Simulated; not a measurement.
# TeSe, r2SCAN: a self-consistent calculation at fixed positions

Program: an electronic-structure code (development build), plane waves with its own PAW datasets. The cell is a known structure type with other elements put in, then strained and with its atoms displaced. It was generated, and needn't be a real material.

## Input

Lengths are in Å, energies in eV and positions fractional. Keys for the starting density, mixing and convergence are left out.

```yaml
crystal:
  lattice:
    - [0.024294, 3.126558, 3.1614]
    - [3.242781, -0.06916, 3.254854]
    - [3.179898, 3.157129, -0.006277]
  atoms:
    - { symbol: Te, position: [0.002093, 0.02402, 0.984355] }
    - { symbol: Se, position: [0.495019, 0.514023, 0.496192] }
kpoints:
  mp_grid: { grid: [5, 5, 5], shift: [0.5, 0.0, 0.5] }
magnetization:
  spin_polarized: false
scf:
  occupations: { method: fermi_dirac }
  lower_state_search: "off"
hamiltonian:
  pseudopotentials: { kind: paw }
  xc: r2scan
basis:
  ecutwfc: 500
```

## Result

- Free energy: -12472.3580 eV per cell, -6236.1790 eV per atom (its zero depends on the PAW datasets)
- Energy extrapolated to zero smearing: -12472.3358 eV per cell
- Valence electrons: 32
- k-points at the start of the run: 63
- Spin: not polarised

Electrons near each atom are the smooth valence density's integral over a sphere (radii in Å: Te 1.40, Se 1.40). The spheres may overlap, only waves up to 11 Å⁻¹ are summed, and the values aren't ionic charges.

| Atom | Electrons |
|---|---|
| Te 1 | 13.81 |
| Se 2 | 14.64 |

Long-wave Fourier components of the smooth valence density, as its integral over the cell times exp(-iG·r), in electrons:

| h k l | d, Å | Re | Im |
|---|---|---|---|
| 0 1 0 | 3.776 | -1.32 | -0.57 |
| 0 0 1 | 3.679 | -1.32 | 0.77 |
| 1 1 1 | 3.669 | -1.29 | -0.31 |
| 1 0 0 | 3.633 | -1.28 | -0.51 |
| 1 1 0 | 3.209 | 20.9 | -2.24 |
| 0 1 1 | 3.198 | 21.0 | -1.24 |
| 1 0 1 | 3.175 | 20.9 | 1.45 |
| 1 2 1 | 2.296 | 15.7 | -2.59 |
| 0 1 -1 | 2.293 | 15.6 | -2.73 |
| 1 -1 0 | 2.266 | 15.6 | 2.00 |
| 1 1 2 | 2.240 | 15.5 | 0.15 |
| 1 0 -1 | 2.236 | 15.4 | -0.70 |
| 2 1 1 | 2.223 | 15.4 | -0.55 |
| 1 2 0 | 1.966 | -1.96 | -0.72 |

This state isn't known to be the ground state.
